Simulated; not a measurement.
# Pt2CsO6Na7, PBE: a self-consistent calculation at fixed positions

Program: an electronic-structure code (development build), plane waves with its own PAW datasets. The cell is a known structure type with other elements put in, at an estimated volume. It was generated, and needn't be a real material.

## Input

Lengths are in Å, energies in eV and positions fractional. Keys for the starting density, mixing and convergence are left out.

```yaml
crystal:
  lattice:
    - [0.0, 4.422748, 0.0]
    - [5.481438, -2.211374, 0.0]
    - [0.196649, 0.0, -10.83273]
  atoms:
    - { symbol: Pt, position: [0.5833, 0.1666, 0.7589] }
    - { symbol: Pt, position: [0.4167, 0.8334, 0.2411] }
    - { symbol: Cs, position: [0.0, 0.0, 0.0] }
    - { symbol: O, position: [0.6755, 0.351, 0.6058] }
    - { symbol: O, position: [0.3245, 0.649, 0.3942] }
    - { symbol: O, position: [0.3158, 0.6316, 0.1069] }
    - { symbol: O, position: [0.6842, 0.3684, 0.8931] }
    - { symbol: Na, position: [0.2728, 0.5456, 0.8967] }
    - { symbol: Na, position: [0.7272, 0.4544, 0.1033] }
    - { symbol: Na, position: [0.5, 0.0, 0.5] }
    - { symbol: Na, position: [0.8531, 0.7062, 0.7227] }
    - { symbol: Na, position: [0.1469, 0.2938, 0.2773] }
    - { symbol: O, position: [0.417, 0.834, 0.7323] }
    - { symbol: O, position: [0.583, 0.166, 0.2677] }
    - { symbol: Na, position: [0.2352, 0.4704, 0.5934] }
    - { symbol: Na, position: [0.7648, 0.5296, 0.4066] }
kpoints:
  mp_grid: { grid: [5, 4, 2], shift: [0.0, 0.5, 0.5] }
magnetization:
  spin_polarized: false
scf:
  occupations: { method: fermi_dirac }
  lower_state_search: "off"
hamiltonian:
  pseudopotentials: { kind: paw }
  xc: pbe
basis:
  ecutwfc: 420
```

## Result

- Free energy: -44525.0408 eV per cell, -2782.8151 eV per atom (its zero depends on the PAW datasets)
- Energy extrapolated to zero smearing: -44524.8809 eV per cell
- Valence electrons: 144
- k-points at the start of the run: 20
- Spin: not polarised

Electrons near each atom are the smooth valence density's integral over a sphere (radii in Å: Pt 1.40, Cs 1.40, O 0.95, Na 1.40). The spheres may overlap, only waves up to 11 Å⁻¹ are summed, and the values aren't ionic charges.

| Atom | Electrons |
|---|---|
| Pt 1 | 17.73 |
| Pt 2 | 17.73 |
| Cs 3 | 6.73 |
| O 4 | 5.67 |
| O 5 | 5.67 |
| O 6 | 5.71 |
| O 7 | 5.71 |
| Na 8 | 8.41 |
| Na 9 | 8.41 |
| Na 10 | 8.43 |
| Na 11 | 8.45 |
| Na 12 | 8.45 |
| O 13 | 5.70 |
| O 14 | 5.70 |
| Na 15 | 8.45 |
| Na 16 | 8.45 |

Long-wave Fourier components of the smooth valence density, as its integral over the cell times exp(-iG·r), in electrons:

| h k l | d, Å | Re | Im |
|---|---|---|---|
| 0 0 1 | 10.833 | -3.59 | 0.00 |
| 0 1 0 | 5.481 | -14.6 | 0.00 |
| 0 0 2 | 5.416 | -26.4 | 0.00 |
| 0 1 1 | 4.926 | 9.81 | 0.00 |
| 0 1 -1 | 4.855 | -11.6 | 0.00 |
| 1 0 0 | 4.101 | -35.8 | 0.00 |
| 1 -1 0 | 4.101 | -35.8 | 0.00 |
| 0 1 2 | 3.888 | -13.0 | 0.00 |
| 1 0 1 | 3.844 | -6.30 | 0.00 |
| 1 -1 -1 | 3.844 | -6.30 | 0.00 |
| 1 0 -1 | 3.827 | 21.6 | 0.00 |
| 1 -1 1 | 3.827 | 21.6 | 0.00 |
| 0 1 -2 | 3.818 | -17.2 | 0.00 |
| 0 0 3 | 3.611 | 0.42 | 0.00 |

This state isn't known to be the ground state.
